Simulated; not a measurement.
# Sr4O6Zr2, PBE: a self-consistent calculation at fixed positions

Program: an electronic-structure code (development build), plane waves with its own PAW datasets. The cell is a known structure type with other elements put in, then strained and with its atoms displaced. It was generated, and needn't be a real material.

## Input

Lengths are in Å, energies in eV and positions fractional. Keys for the starting density, mixing and convergence are left out.

```yaml
crystal:
  lattice:
    - [3.253271, 5.448882, 0.00326]
    - [3.300194, -5.476985, 0.006949]
    - [2.500804, -0.008721, -6.033082]
  atoms:
    - { symbol: Sr, position: [0.766118, 0.299555, 0.735191] }
    - { symbol: Sr, position: [0.247631, 0.703707, 0.29761] }
    - { symbol: O, position: [0.527654, 0.999071, 0.490124] }
    - { symbol: O, position: [0.993775, 0.521038, 0.990307] }
    - { symbol: Zr, position: [0.089285, 0.888659, 0.756811] }
    - { symbol: Zr, position: [0.93559, 0.115149, 0.241708] }
    - { symbol: O, position: [0.832368, 0.681875, 0.532942] }
    - { symbol: O, position: [0.329291, 0.170495, 0.939157] }
    - { symbol: O, position: [0.146853, 0.29814, 0.461667] }
    - { symbol: O, position: [0.671073, 0.832717, 0.043839] }
    - { symbol: Sr, position: [0.417826, 0.547171, 0.781516] }
    - { symbol: Sr, position: [0.560017, 0.416065, 0.226513] }
kpoints:
  mp_grid: { grid: [4, 4, 3], shift: [0.0, 0.5, 0.0] }
magnetization:
  spin_polarized: false
scf:
  occupations: { method: fermi_dirac }
  lower_state_search: "off"
hamiltonian:
  pseudopotentials: { kind: paw }
  xc: pbe
basis:
  ecutwfc: 420
```

## Result

- Free energy: -25959.6618 eV per cell, -2163.3051 eV per atom (its zero depends on the PAW datasets)
- Energy extrapolated to zero smearing: -25959.5386 eV per cell
- Valence electrons: 100
- k-points at the start of the run: 24
- Spin: not polarised

Electrons near each atom are the smooth valence density's integral over a sphere (radii in Å: Sr 1.40, O 0.95, Zr 1.40). The spheres may overlap, only waves up to 11 Å⁻¹ are summed, and the values aren't ionic charges.

| Atom | Electrons |
|---|---|
| Sr 1 | 8.19 |
| Sr 2 | 8.18 |
| O 3 | 5.52 |
| O 4 | 5.58 |
| Zr 5 | 9.80 |
| Zr 6 | 9.80 |
| O 7 | 5.59 |
| O 8 | 5.62 |
| O 9 | 5.63 |
| O 10 | 5.55 |
| Sr 11 | 8.28 |
| Sr 12 | 8.19 |

Long-wave Fourier components of the smooth valence density, as its integral over the cell times exp(-iG·r), in electrons:

| h k l | d, Å | Re | Im |
|---|---|---|---|
| 0 0 1 | 6.037 | 0.26 | 0.64 |
| 1 -1 0 | 5.463 | 3.51 | -0.27 |
| 0 1 0 | 5.316 | -2.58 | -1.17 |
| 1 0 0 | 5.280 | 4.49 | -0.62 |
| 0 1 1 | 4.881 | -5.91 | -1.76 |
| 1 0 1 | 4.855 | -0.08 | 0.69 |
| 1 -1 1 | 4.052 | 16.4 | -2.41 |
| 1 -1 -1 | 4.049 | -9.46 | -1.00 |
| 0 1 -1 | 3.457 | -0.10 | 0.65 |
| 1 0 -1 | 3.446 | -2.44 | -0.54 |
| 1 1 1 | 3.249 | 0.26 | 0.72 |
| 1 -2 0 | 3.133 | -1.74 | 3.55 |
| 2 -1 0 | 3.110 | -2.21 | -2.09 |
| 0 1 2 | 3.109 | 5.58 | 2.31 |

This state isn't known to be the ground state.
